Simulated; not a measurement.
# Se4HgIn2, PBE: a self-consistent calculation at fixed positions

Program: an electronic-structure code (development build), plane waves with its own PAW datasets. The cell is strained, with displaced atoms. It was generated, and needn't be a real material.

## Input

Lengths are in Å, energies in eV and positions fractional. Keys for the starting density, mixing and convergence are left out.

```yaml
crystal:
  lattice:
    - [-0.003519, 5.666142, 0.027912]
    - [5.68695, -0.003519, 0.070848]
    - [2.769196, 2.802741, -5.665759]
  atoms:
    - { symbol: Se, position: [0.372577, 0.419887, 0.716414] }
    - { symbol: Se, position: [0.600674, 0.084031, 0.285698] }
    - { symbol: Se, position: [0.906352, 0.856413, 0.719668] }
    - { symbol: Se, position: [0.11555, 0.623847, 0.275652] }
    - { symbol: Hg, position: [0.015278, 0.000678, 0.003897] }
    - { symbol: In, position: [0.738388, 0.252646, 0.497993] }
    - { symbol: In, position: [0.49807, 0.497614, 0.999505] }
kpoints:
  mp_grid: { grid: [4, 4, 3], shift: [0.5, 0.5, 0.5] }
magnetization:
  spin_polarized: false
scf:
  occupations: { method: cold, width: 0.0171 }
  lower_state_search: "off"
hamiltonian:
  pseudopotentials: { kind: paw }
  xc: pbe
basis:
  ecutwfc: 420
```

## Result

- Free energy: -46887.6962 eV per cell, -6698.2423 eV per atom (its zero depends on the PAW datasets)
- Energy extrapolated to zero smearing: -46887.6962 eV per cell
- Valence electrons: 110
- k-points at the start of the run: 24
- Spin: not polarised

Electrons near each atom are the smooth valence density's integral over a sphere (radii in Å: Se 1.40, Hg 1.40, In 1.40). The spheres may overlap, only waves up to 11 Å⁻¹ are summed, and the values aren't ionic charges.

| Atom | Electrons |
|---|---|
| Se 1 | 15.14 |
| Se 2 | 15.16 |
| Se 3 | 15.05 |
| Se 4 | 15.17 |
| Hg 5 | 18.73 |
| In 6 | 11.73 |
| In 7 | 11.56 |

Long-wave Fourier components of the smooth valence density, as the integral over the cell of the density times exp(-iG·r), in electrons:

| h k l | d, Å | Re | Im |
|---|---|---|---|
| 0 0 1 | 5.714 | 6.15 | -0.55 |
| 0 1 0 | 5.142 | 4.74 | -3.66 |
| 1 0 0 | 5.096 | 6.58 | 5.34 |
| 1 0 1 | 5.056 | 8.80 | -9.59 |
| 0 1 1 | 5.040 | 4.82 | 3.64 |
| 1 -1 0 | 4.016 | 13.9 | -1.77 |
| 1 1 1 | 4.011 | 14.7 | -1.79 |
| 1 1 0 | 3.321 | 28.4 | 44.3 |
| 1 -1 1 | 3.302 | 30.4 | 43.4 |
| 1 -1 -1 | 3.269 | 28.7 | -44.5 |
| 1 1 2 | 3.245 | 31.0 | -45.8 |
| 0 1 -1 | 3.202 | 6.43 | 11.8 |
| 1 0 -1 | 3.176 | 5.33 | -10.6 |
| 1 0 2 | 3.147 | 1.45 | 6.78 |

This state isn't known to be the ground state.
